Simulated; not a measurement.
# Ag2InLi, PBE: a self-consistent calculation at fixed positions

Program: an electronic-structure code (development build), plane waves with its own PAW datasets. The cell is strained, with displaced atoms. It was generated, and needn't be a real material.

## Input

Lengths are in Å, energies in eV and positions fractional. Keys for the starting density, mixing and convergence are left out.

```yaml
crystal:
  lattice:
    - [0.050273, 3.118602, 3.156297]
    - [3.289195, -0.072941, 3.279511]
    - [3.313976, 3.266597, -0.097722]
  atoms:
    - { symbol: Ag, position: [0.273297, 0.188301, 0.254449] }
    - { symbol: Ag, position: [0.673127, 0.817814, 0.731742] }
    - { symbol: In, position: [0.008995, 0.976557, 0.044019] }
    - { symbol: Li, position: [0.471897, 0.538253, 0.402886] }
kpoints:
  mp_grid: { grid: [5, 5, 5], shift: [0.5, 0.5, 0.0] }
magnetization:
  spin_polarized: false
scf:
  occupations: { method: fermi_dirac }
  lower_state_search: "off"
hamiltonian:
  pseudopotentials: { kind: paw }
  xc: pbe
basis:
  ecutwfc: 420
```

## Result

- Free energy: -20983.4820 eV per cell, -5245.8705 eV per atom (its zero depends on the PAW datasets)
- Energy extrapolated to zero smearing: -20983.4646 eV per cell
- Valence electrons: 54
- k-points at the start of the run: 63
- Spin: not polarised

Electrons near each atom are the smooth valence density's integral over a sphere (radii in Å: Ag 1.40, In 1.40, Li 1.40). The spheres may overlap, only waves up to 11 Å⁻¹ are summed, and the values aren't ionic charges.

| Atom | Electrons |
|---|---|
| Ag 1 | 18.21 |
| Ag 2 | 18.22 |
| In 3 | 11.74 |
| Li 4 | 2.94 |

Long-wave Fourier components of the smooth valence density, as the integral over the cell of the density times exp(-iG·r), in electrons:

| h k l | d, Å | Re | Im |
|---|---|---|---|
| 0 0 1 | 3.865 | 4.94 | -3.82 |
| 0 1 0 | 3.825 | 18.5 | 1.62 |
| 1 1 1 | 3.712 | 6.35 | -2.85 |
| 1 0 0 | 3.636 | -2.02 | -2.35 |
| 0 1 1 | 3.276 | -15.4 | -0.95 |
| 1 1 0 | 3.261 | -16.3 | -3.37 |
| 1 0 1 | 3.223 | -15.1 | -6.42 |
| 0 1 -1 | 2.374 | 24.6 | 0.11 |
| 1 1 2 | 2.325 | 25.2 | 3.57 |
| 1 2 1 | 2.321 | 25.2 | 3.39 |
| 1 0 -1 | 2.301 | 26.0 | 2.96 |
| 1 -1 0 | 2.271 | 21.3 | 2.23 |
| 2 1 1 | 2.218 | 23.4 | 6.16 |
| 1 2 0 | 2.004 | -4.72 | 0.52 |

This state isn't known to be the ground state.
